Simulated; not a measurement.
# Ir2LiO6Ag3, r2SCAN: a self-consistent calculation at fixed positions

Program: an electronic-structure code (development build), plane waves with its own PAW datasets. The cell matches entry 7700108 of the Crystallography Open Database, at 1.040 times its volume per atom.

## Input

Lengths are in Å, energies in eV and positions fractional. Keys for the starting density, mixing and convergence are left out.

```yaml
crystal:
  lattice:
    - [2.6785834, 4.63603117, 0.0]
    - [2.6785834, -4.63603117, 0.0]
    - [1.82354646, 0.0, -6.33234403]
  atoms:
    - { symbol: Ir, position: [0.3339, 0.6661, 0.0] }
    - { symbol: Ir, position: [0.6661, 0.3339, 0.0] }
    - { symbol: Li, position: [0.0, 0.0, 0.0] }
    - { symbol: O, position: [0.405, 0.405, 0.81] }
    - { symbol: O, position: [0.595, 0.595, 0.19] }
    - { symbol: O, position: [0.727, 0.063, 0.834] }
    - { symbol: O, position: [0.937, 0.273, 0.166] }
    - { symbol: O, position: [0.273, 0.937, 0.166] }
    - { symbol: O, position: [0.063, 0.727, 0.834] }
    - { symbol: Ag, position: [0.832, 0.168, 0.5] }
    - { symbol: Ag, position: [0.168, 0.832, 0.5] }
    - { symbol: Ag, position: [0.5, 0.5, 0.5] }
kpoints:
  mp_grid: { grid: [4, 4, 3], shift: [0.0, 0.0, 0.0] }
magnetization:
  spin_polarized: false
scf:
  occupations: { method: fermi_dirac, width: 0.0798 }
  lower_state_search: "off"
hamiltonian:
  pseudopotentials: { kind: paw }
  xc: r2scan
basis:
  ecutwfc: 500
```

## Result

- Free energy: -50318.7566 eV per cell, -4193.2297 eV per atom (its zero depends on the PAW datasets)
- Energy extrapolated to zero smearing: -50318.6581 eV per cell
- Valence electrons: 130
- k-points at the start of the run: 17
- Spin: not polarised

Electrons near each atom are the smooth valence density's integral over a sphere (radii in Å: Ir 1.40, Li 1.40, O 0.95, Ag 1.40). The spheres may overlap, only waves up to 11 Å⁻¹ are summed, and the values aren't ionic charges.

| Atom | Electrons |
|---|---|
| Ir 1 | 16.00 |
| Ir 2 | 16.00 |
| Li 3 | 3.36 |
| O 4 | 5.67 |
| O 5 | 5.67 |
| O 6 | 5.66 |
| O 7 | 5.66 |
| O 8 | 5.66 |
| O 9 | 5.66 |
| Ag 10 | 18.05 |
| Ag 11 | 18.05 |
| Ag 12 | 18.32 |

Long-wave Fourier components of the smooth valence density, as its integral over the cell times exp(-iG·r), in electrons:

| h k l | d, Å | Re | Im |
|---|---|---|---|
| 0 0 1 | 6.332 | -3.68 | 0.00 |
| 1 -1 0 | 4.636 | -11.4 | 0.00 |
| 1 0 0 | 4.501 | -11.4 | 0.00 |
| 0 1 0 | 4.501 | -11.4 | 0.00 |
| 0 1 1 | 4.177 | -9.17 | 0.00 |
| 1 0 1 | 4.177 | -9.17 | 0.00 |
| 1 -1 1 | 3.741 | -10.4 | 0.00 |
| 1 -1 -1 | 3.741 | -10.4 | 0.00 |
| 0 1 -1 | 3.310 | -7.72 | 0.00 |
| 1 0 -1 | 3.310 | -7.72 | 0.00 |
| 0 0 2 | 3.166 | 46.0 | 0.00 |
| 0 1 2 | 2.947 | -7.28 | 0.00 |
| 1 0 2 | 2.947 | -7.28 | 0.00 |
| 1 1 1 | 2.655 | -32.7 | 0.00 |

This state isn't known to be the ground state.
